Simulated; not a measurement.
# Zn2Fe4O8, a composed functional: a self-consistent calculation at fixed positions

Program: an electronic-structure code (development build), plane waves with its own PAW datasets. The cell matches entry 9012441 of the Crystallography Open Database, at 0.994 times its volume per atom.

## Input

Lengths are in Å, energies in eV and positions fractional. Keys for the starting density, mixing and convergence are left out.

```yaml
crystal:
  lattice:
    - [0.0, 4.19957266, 4.19957266]
    - [4.19957266, 0.0, 4.19957266]
    - [4.19957266, 4.19957266, 0.0]
  atoms:
    - { symbol: Zn, position: [0.0, 0.0, 0.0] }
    - { symbol: Zn, position: [0.25, 0.25, 0.25] }
    - { symbol: Fe, position: [0.625, 0.625, 0.625] }
    - { symbol: Fe, position: [0.125, 0.625, 0.625] }
    - { symbol: Fe, position: [0.625, 0.625, 0.125] }
    - { symbol: Fe, position: [0.625, 0.125, 0.625] }
    - { symbol: O, position: [0.38, 0.38, 0.38] }
    - { symbol: O, position: [0.39, 0.87, 0.87] }
    - { symbol: O, position: [0.38, 0.38, 0.86] }
    - { symbol: O, position: [0.87, 0.39, 0.87] }
    - { symbol: O, position: [0.86, 0.38, 0.38] }
    - { symbol: O, position: [0.87, 0.87, 0.87] }
    - { symbol: O, position: [0.38, 0.86, 0.38] }
    - { symbol: O, position: [0.87, 0.87, 0.39] }
kpoints:
  mp_grid: { grid: [4, 4, 4], shift: [0.0, 0.0, 0.0] }
magnetization:
  spin_polarized: false
scf:
  occupations: { method: gaussian, width: 0.1004 }
  lower_state_search: "off"
hamiltonian:
  pseudopotentials: { kind: paw }
  xc: { exchange: pbe, correlation: lyp }
basis:
  ecutwfc: 420
```

## Result

- Free energy: -29104.6403 eV per cell, -2078.9029 eV per atom (its zero depends on the PAW datasets)
- Energy extrapolated to zero smearing: -29104.5431 eV per cell
- Valence electrons: 136
- k-points at the start of the run: 8
- Spin: not polarised

Electrons near each atom are the smooth valence density's integral over a sphere (radii in Å: Zn 1.40, Fe 1.40, O 0.95). The spheres may overlap, only waves up to 11 Å⁻¹ are summed, and the values aren't ionic charges.

| Atom | Electrons |
|---|---|
| Zn 1 | 12.26 |
| Zn 2 | 12.26 |
| Fe 3 | 15.83 |
| Fe 4 | 15.83 |
| Fe 5 | 15.83 |
| Fe 6 | 15.83 |
| O 7 | 5.65 |
| O 8 | 5.65 |
| O 9 | 5.65 |
| O 10 | 5.65 |
| O 11 | 5.65 |
| O 12 | 5.65 |
| O 13 | 5.65 |
| O 14 | 5.65 |

Long-wave Fourier components of the smooth valence density, as its integral over the cell times exp(-iG·r), in electrons:

| h k l | d, Å | Re | Im |
|---|---|---|---|
| 0 1 0 | 4.849 | -10.7 | 10.7 |
| 1 0 0 | 4.849 | -10.7 | 10.7 |
| 1 1 1 | 4.849 | -10.7 | -10.7 |
| 0 0 1 | 4.849 | -10.7 | 10.7 |
| 1 2 1 | 2.970 | 16.8 | 0.00 |
| 2 1 1 | 2.970 | 16.8 | 0.00 |
| 0 1 -1 | 2.970 | 16.8 | 0.00 |
| 1 0 -1 | 2.970 | 16.8 | 0.00 |
| 1 1 2 | 2.970 | 16.8 | 0.00 |
| 1 -1 0 | 2.970 | 16.8 | 0.00 |
| 0 1 2 | 2.532 | 21.7 | 21.7 |
| 0 2 1 | 2.532 | 21.7 | 21.7 |
| 1 0 2 | 2.532 | 21.7 | 21.7 |
| 2 0 1 | 2.532 | 21.7 | 21.7 |

This state isn't known to be the ground state.
